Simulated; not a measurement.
# Rh4Sr2B4, a composed functional: a self-consistent calculation at fixed positions

Program: an electronic-structure code (development build), plane waves with its own PAW datasets. The cell is strained, with displaced atoms. It was generated, and needn't be a real material.

## Input

Lengths are in Å, energies in eV and positions fractional. Keys for the starting density, mixing and convergence are left out.

```yaml
crystal:
  lattice:
    - [0.145321, 4.766703, 3.096275]
    - [-0.053666, -4.639093, 2.896007]
    - [5.364598, 0.049164, -2.91448]
  atoms:
    - { symbol: Rh, position: [0.330146, 0.32203, 0.682411] }
    - { symbol: Rh, position: [0.599394, 0.599021, 0.238895] }
    - { symbol: Rh, position: [0.383694, 0.895645, 0.784705] }
    - { symbol: Rh, position: [0.138659, 0.62838, 0.231374] }
    - { symbol: Sr, position: [0.01511, 0.97492, 0.012922] }
    - { symbol: Sr, position: [0.756322, 0.233179, 0.490684] }
    - { symbol: B, position: [0.352241, 0.735777, 0.00587] }
    - { symbol: B, position: [0.648423, 0.302929, 0.001407] }
    - { symbol: B, position: [0.4176, 0.545999, 0.505564] }
    - { symbol: B, position: [0.03961, 0.908304, 0.466293] }
kpoints:
  mp_grid: { grid: [2, 2, 2], shift: [0, 0, 0] }
magnetization:
  spin_polarized: false
scf:
  occupations: { method: cold, width: 0.0278 }
hamiltonian:
  pseudopotentials: { kind: paw }
  xc:
    exchange: pbe
    correlation: pbe
    exx: { coeff: 0.192, omega: 0.32 }
basis:
  ecutwfc: 420
```

## Result

The hybrid ran on the mesh above. Its free energy and density were then corrected to a 4×4×4 mesh, by adding the change that a PBE run showed between the two meshes.

- Free energy: -33337.3343 eV per cell, -3333.7334 eV per atom (its zero depends on the PAW datasets)
- Valence electrons: 100
- k-points at the start of the run: 8
- Spin: not polarised

Electrons near each atom are the smooth valence density's integral over a sphere (radii in Å: Rh 1.40, Sr 1.40, B 1.15). The spheres may overlap, only waves up to 11 Å⁻¹ are summed, and the values aren't ionic charges.

| Atom | Electrons |
|---|---|
| Rh 1 | 16.84 |
| Rh 2 | 16.68 |
| Rh 3 | 16.96 |
| Rh 4 | 16.56 |
| Sr 5 | 8.17 |
| Sr 6 | 8.13 |
| B 7 | 3.28 |
| B 8 | 3.04 |
| B 9 | 3.14 |
| B 10 | 2.97 |

Long-wave Fourier components of the smooth valence density, as its integral over the cell times exp(-iG·r), in electrons:

| h k l | d, Å | Re | Im |
|---|---|---|---|
| 0 0 1 | 5.405 | -0.09 | -3.13 |
| 1 0 0 | 4.735 | -14.7 | -19.5 |
| 1 -1 0 | 4.697 | 0.05 | -2.00 |
| 1 0 -1 | 4.563 | -13.2 | 11.2 |
| 0 1 0 | 4.509 | -9.48 | 10.1 |
| 0 1 -1 | 4.501 | -12.6 | -9.86 |
| 1 -1 1 | 3.620 | -0.25 | -3.50 |
| 1 -1 -1 | 3.475 | -3.88 | -1.14 |
| 1 0 1 | 3.020 | 17.2 | -13.7 |
| 1 1 -1 | 2.993 | -0.48 | 6.59 |
| 0 1 1 | 2.918 | 21.8 | 29.8 |
| 0 1 -2 | 2.911 | 21.8 | -25.4 |
| 1 0 -2 | 2.888 | 20.6 | 17.0 |
| 2 -1 0 | 2.766 | -6.57 | 5.28 |

This state isn't known to be the ground state.
